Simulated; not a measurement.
# Dy2Pd6B2, PBE +U: a self-consistent calculation at fixed positions

Program: an electronic-structure code (development build), plane waves with its own PAW datasets. The cell is strained, with displaced atoms. It was generated, and needn't be a real material.

## Input

Lengths are in Å, energies in eV and positions fractional. Keys for the starting density, mixing and convergence are left out.

```yaml
crystal:
  lattice:
    - [8.488949, 0.157125, 0.0628]
    - [0.078563, 4.059235, 0.150239]
    - [0.0314, 0.150239, 4.196806]
  atoms:
    - { symbol: Dy, position: [0.021598, 0.97176, 0.979947], spin: 5.0 }
    - { symbol: Dy, position: [0.492554, 0.060468, 0.976772], spin: 5.0 }
    - { symbol: Pd, position: [0.016797, 0.498277, 0.567609], spin: 1.0 }
    - { symbol: Pd, position: [0.523607, 0.493935, 0.519315], spin: 1.0 }
    - { symbol: Pd, position: [0.261737, 0.984784, 0.455254], spin: 1.0 }
    - { symbol: Pd, position: [0.774403, 0.013442, 0.524652], spin: 1.0 }
    - { symbol: Pd, position: [0.229118, 0.470095, 0.003816], spin: 1.0 }
    - { symbol: Pd, position: [0.755975, 0.485065, 0.053701], spin: 1.0 }
    - { symbol: B, position: [0.266259, 0.481512, 0.497068] }
    - { symbol: B, position: [0.756753, 0.536436, 0.497979] }
kpoints:
  mp_grid: { grid: [2, 5, 4], shift: [0.5, 0.5, 0.5] }
magnetization:
  spin_polarized: true
scf:
  occupations: { method: fermi_dirac }
hamiltonian:
  pseudopotentials: { kind: paw }
  xc: pbe
  hubbard:
    projectors: all-electron-ortho-atomic
    sites: [{ species: Dy, l: f, u_eff: 3.29 }]
basis:
  ecutwfc: 420
```

## Result

- Free energy: -63362.1742 eV per cell, -6336.2174 eV per atom (its zero depends on the PAW datasets)
- Energy extrapolated to zero smearing: -63362.0602 eV per cell
- Valence electrons: 154
- k-points at the start of the run: 20
- Spin: collinear
- Total spin moment of the cell: about 9.8 μB

Electrons near each atom are the smooth valence density's integral over a sphere (radii in Å: Dy 1.40, Pd 1.40, B 1.15). The spheres may overlap, only waves up to 11 Å⁻¹ are summed, and the values aren't ionic charges. The spin moments are the program's own, from other spheres that don't overlap.

| Atom | Electrons | Spin moment, μB |
|---|---|---|
| Dy 1 | 18.03 | 4.87 |
| Dy 2 | 17.94 | 4.78 |
| Pd 3 | 17.69 | 0.00 |
| Pd 4 | 17.71 | 0.00 |
| Pd 5 | 17.77 | 0.00 |
| Pd 6 | 17.70 | 0.00 |
| Pd 7 | 17.80 | 0.00 |
| Pd 8 | 17.67 | 0.00 |
| B 9 | 3.34 | 0.00 |
| B 10 | 3.60 | 0.00 |

Long-wave Fourier components of the smooth valence density, as its integral over the cell times exp(-iG·r), in electrons:

| h k l | d, Å | Re | Im |
|---|---|---|---|
| 1 0 0 | 8.484 | 3.98 | -2.67 |
| 2 0 0 | 4.242 | -2.18 | -5.51 |
| 0 0 1 | 4.188 | -0.98 | 4.86 |
| 0 1 0 | 4.049 | -2.96 | -7.20 |
| 1 0 1 | 3.775 | 1.30 | -0.17 |
| 1 0 -1 | 3.736 | 3.19 | -8.20 |
| 1 1 0 | 3.708 | 0.23 | 4.15 |
| 1 -1 0 | 3.603 | -1.12 | -10.9 |
| 0 1 1 | 3.022 | 4.19 | -5.60 |
| 2 0 1 | 2.999 | 7.26 | 10.8 |
| 2 1 0 | 2.985 | 4.15 | 10.3 |
| 2 0 -1 | 2.961 | 3.49 | -19.2 |
| 1 1 1 | 2.881 | -14.9 | 1.55 |
| 2 -1 0 | 2.876 | 3.00 | 10.4 |

This state isn't known to be the ground state. An open f shell has many self-consistent states, and a run often ends in a higher one.
